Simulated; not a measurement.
# Fe2, PBE: a self-consistent calculation at fixed positions

Program: an electronic-structure code (development build), plane waves with its own PAW datasets. The cell is a known structure type with other elements put in, at an estimated volume. It was generated, and needn't be a real material.

## Input

Lengths are in Å, energies in eV and positions fractional. Keys for the starting density, mixing and convergence are left out.

```yaml
crystal:
  lattice:
    - [2.68673981, 0.05689637, 0.10286742]
    - [-0.09034245, 2.76808964, -0.02477096]
    - [-0.08124886, -0.02155386, 2.80415756]
  atoms:
    - { symbol: Fe, position: [0.997429797, 0.975307691, 0.001231766], spin: 3.41, spin_axis: [0.75019, 0.39016, 0.53385] }
    - { symbol: Fe, position: [0.489082153, 0.511433276, 0.51150601], spin: 3.41, spin_axis: [-0.93967, 0.06596, 0.33566] }
kpoints:
  mp_grid: { grid: [7, 6, 6], shift: [0.5, 0.5, 0.5] }
magnetization:
  noncollinear: true
  spin_orbit: false
scf:
  occupations: { method: fermi_dirac }
hamiltonian:
  pseudopotentials: { kind: paw }
  xc: pbe
basis:
  ecutwfc: 420
```

## Result

The moments were held by a constraint that the input above leaves out: spin_locking {"lock_directions": true}.

- Free energy: -8960.2578 eV per cell, -4480.1289 eV per atom (its zero depends on the PAW datasets)
- Energy extrapolated to zero smearing: -8960.1934 eV per cell
- Valence electrons: 32
- k-points at the start of the run: 126
- Spin: spinor wavefunctions
- Total spin moment of the cell: about (-0.3, 0.7, 1.3) μB

Electrons near each atom are the smooth valence density's integral over a sphere (radii in Å: Fe 1.40). The spheres may overlap, only waves up to 11 Å⁻¹ are summed, and the values aren't ionic charges. The spin moments are the program's own, under a smooth weight round each atom that overlaps its neighbours', so an atom can show some of a neighbour's spin and they needn't add up to the total.

| Atom | Electrons | Spin moment (x, y, z), μB |
|---|---|---|
| Fe 1 | 16.34 | 1.04, 0.56, 0.78 |
| Fe 2 | 16.34 | -1.32, 0.11, 0.50 |

Long-wave Fourier components of the smooth valence density, as its integral over the cell times exp(-iG·r), in electrons:

| h k l | d, Å | Re | Im |
|---|---|---|---|
| 0 0 1 | 2.805 | 0.03 | 0.71 |
| 0 1 0 | 2.769 | -0.10 | 2.49 |
| 1 0 0 | 2.689 | 0.02 | -0.57 |
| 0 1 -1 | 1.986 | 16.5 | 1.35 |
| 0 1 1 | 1.956 | 16.1 | 0.03 |
| 1 0 1 | 1.950 | 16.3 | 0.04 |
| 1 -1 0 | 1.940 | 16.0 | 0.01 |
| 1 0 -1 | 1.933 | 16.0 | 1.32 |
| 1 1 0 | 1.918 | 15.9 | 1.34 |
| 1 -1 1 | 1.609 | -0.05 | -1.39 |
| 1 1 -1 | 1.587 | -0.09 | 0.69 |
| 1 -1 -1 | 1.583 | 0.09 | -2.17 |
| 1 1 1 | 1.580 | -0.07 | 1.51 |
| 0 0 2 | 1.403 | 10.6 | -0.85 |
